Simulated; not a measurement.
# Br8Cu2K4, r2SCAN: a self-consistent calculation at fixed positions

Program: an electronic-structure code (development build), plane waves with its own PAW datasets. The cell is a known structure type with other elements put in, then strained and with its atoms displaced. It was generated, and needn't be a real material.

## Input

Lengths are in Å, energies in eV and positions fractional. Keys for the starting density, mixing and convergence are left out.

```yaml
crystal:
  lattice:
    - [-0.061423, 7.096645, 0.088366]
    - [7.88973, -3.61461, -1.3e-05]
    - [-0.040871, -0.088243, -7.189676]
  atoms:
    - { symbol: Br, position: [0.128967, 0.301925, 0.008861] }
    - { symbol: Br, position: [0.324999, 0.697633, 0.452084] }
    - { symbol: Br, position: [0.834921, 0.724802, 0.000684] }
    - { symbol: Br, position: [0.64231, 0.26376, 0.49178] }
    - { symbol: Br, position: [0.217599, 0.984059, 0.767841] }
    - { symbol: Br, position: [0.256894, 0.975403, 0.292985] }
    - { symbol: Br, position: [0.765192, 0.990036, 0.24968] }
    - { symbol: Br, position: [0.695314, 0.965349, 0.756801] }
    - { symbol: Cu, position: [0.979147, 0.981791, 0.986132] }
    - { symbol: Cu, position: [0.49335, 0.996909, 0.502161] }
    - { symbol: K, position: [0.356918, 0.706218, 0.04022] }
    - { symbol: K, position: [0.152972, 0.301405, 0.529637] }
    - { symbol: K, position: [0.63494, 0.268049, 0.001017] }
    - { symbol: K, position: [0.869137, 0.72083, 0.468392] }
kpoints:
  mp_grid: { grid: [3, 3, 3], shift: [0.5, 0.5, 0.5] }
magnetization:
  spin_polarized: false
scf:
  occupations: { method: gaussian, width: 0.0116 }
  lower_state_search: "off"
hamiltonian:
  pseudopotentials: { kind: paw }
  xc: r2scan
basis:
  ecutwfc: 500
```

## Result

- Free energy: -41789.8682 eV per cell, -2984.9906 eV per atom (its zero depends on the PAW datasets)
- Energy extrapolated to zero smearing: -41789.8678 eV per cell
- Valence electrons: 130
- k-points at the start of the run: 14
- Spin: not polarised

Electrons near each atom are the smooth valence density's integral over a sphere (radii in Å: Br 1.40, Cu 1.40, K 1.40). The spheres may overlap, only waves up to 11 Å⁻¹ are summed, and the values aren't ionic charges.

| Atom | Electrons |
|---|---|
| Br 1 | 6.14 |
| Br 2 | 6.20 |
| Br 3 | 6.47 |
| Br 4 | 6.35 |
| Br 5 | 6.21 |
| Br 6 | 6.33 |
| Br 7 | 6.22 |
| Br 8 | 6.22 |
| Cu 9 | 19.01 |
| Cu 10 | 19.15 |
| K 11 | 7.84 |
| K 12 | 7.80 |
| K 13 | 7.81 |
| K 14 | 7.84 |

Long-wave Fourier components of the smooth valence density, as its integral over the cell times exp(-iG·r), in electrons:

| h k l | d, Å | Re | Im |
|---|---|---|---|
| 0 1 0 | 7.858 | 48.2 | 5.71 |
| 0 0 1 | 7.188 | -0.38 | -2.63 |
| 1 -1 0 | 6.508 | -1.90 | 2.15 |
| 1 0 0 | 6.424 | -0.12 | 0.51 |
| 0 1 -1 | 5.335 | -4.94 | -1.20 |
| 0 1 1 | 5.273 | 4.14 | 4.29 |
| 1 -1 -1 | 4.868 | 30.1 | -0.11 |
| 1 0 -1 | 4.856 | 28.3 | 3.65 |
| 1 -1 1 | 4.782 | 31.2 | 6.53 |
| 1 0 1 | 4.726 | 27.2 | 7.20 |
| 1 -2 0 | 4.249 | -1.19 | -7.33 |
| 1 1 0 | 4.180 | -1.34 | 6.97 |
| 0 2 0 | 3.929 | 10.7 | 7.68 |
| 1 -2 -1 | 3.667 | 38.5 | -2.02 |

This state isn't known to be the ground state.
